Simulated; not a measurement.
# Mn2Pd2S4Cs2, BLYP: a self-consistent calculation at fixed positions

Program: an electronic-structure code (development build), plane waves with its own PAW datasets. The cell is a known structure type with other elements put in, at an estimated volume. It was generated, and needn't be a real material.

## Input

Lengths are in Å, energies in eV and positions fractional. Keys for the starting density, mixing and convergence are left out.

```yaml
crystal:
  lattice:
    - [6.40576938, 0.0, 0.0]
    - [3.20288418, -6.83799013, 0.0]
    - [0.0, 0.0, -5.87410349]
  atoms:
    - { symbol: Mn, position: [0.75, 0.0, 0.5] }
    - { symbol: Mn, position: [0.25, 0.0, 0.5] }
    - { symbol: Pd, position: [0.5, 0.0, 0.0] }
    - { symbol: Pd, position: [0.0, 0.0, 0.0] }
    - { symbol: S, position: [0.6087, 0.7826, 0.7119] }
    - { symbol: S, position: [0.8913, 0.2174, 0.7119] }
    - { symbol: S, position: [0.3913, 0.2174, 0.2881] }
    - { symbol: S, position: [0.1087, 0.7826, 0.2881] }
    - { symbol: Cs, position: [0.25, 0.5, 0.7719] }
    - { symbol: Cs, position: [0.75, 0.5, 0.2281] }
kpoints:
  mp_grid: { grid: [3, 3, 3], shift: [0.0, 0.5, 0.0] }
magnetization:
  spin_polarized: false
scf:
  occupations: { method: gaussian, width: 0.0123 }
  lower_state_search: "off"
hamiltonian:
  pseudopotentials: { kind: paw }
  xc: blyp
basis:
  ecutwfc: 420
```

## Result

- Free energy: -36796.7408 eV per cell, -3679.6741 eV per atom (its zero depends on the PAW datasets)
- Energy extrapolated to zero smearing: -36796.7407 eV per cell
- Valence electrons: 108
- k-points at the start of the run: 8
- Spin: not polarised

Electrons near each atom are the smooth valence density's integral over a sphere (radii in Å: Mn 1.40, Pd 1.40, S 1.32, Cs 1.40). The spheres may overlap, only waves up to 11 Å⁻¹ are summed, and the values aren't ionic charges.

| Atom | Electrons |
|---|---|
| Mn 1 | 14.11 |
| Mn 2 | 14.11 |
| Pd 3 | 17.35 |
| Pd 4 | 17.35 |
| S 5 | 5.38 |
| S 6 | 5.38 |
| S 7 | 5.38 |
| S 8 | 5.38 |
| Cs 9 | 6.69 |
| Cs 10 | 6.69 |

Long-wave Fourier components of the smooth valence density, as its integral over the cell times exp(-iG·r), in electrons:

| h k l | d, Å | Re | Im |
|---|---|---|---|
| 0 1 0 | 6.838 | 50.6 | 0.00 |
| 0 0 1 | 5.874 | 2.17 | 0.00 |
| 0 1 1 | 4.456 | 2.21 | 0.00 |
| 0 1 -1 | 4.456 | 2.21 | 0.00 |
| 1 0 1 | 4.128 | -0.06 | 0.00 |
| 1 0 -1 | 4.128 | 0.06 | 0.00 |
| 1 1 1 | 4.128 | 0.06 | 0.00 |
| 1 1 -1 | 4.128 | -0.06 | 0.00 |
| 0 2 0 | 3.419 | 43.4 | 0.00 |
| 2 1 0 | 3.203 | 21.4 | 0.00 |
| 1 2 1 | 3.139 | 16.1 | 0.00 |
| 1 2 -1 | 3.139 | -16.1 | 0.00 |
| 1 -1 1 | 3.139 | -16.1 | 0.00 |
| 1 -1 -1 | 3.139 | 16.1 | 0.00 |

This state isn't known to be the ground state.
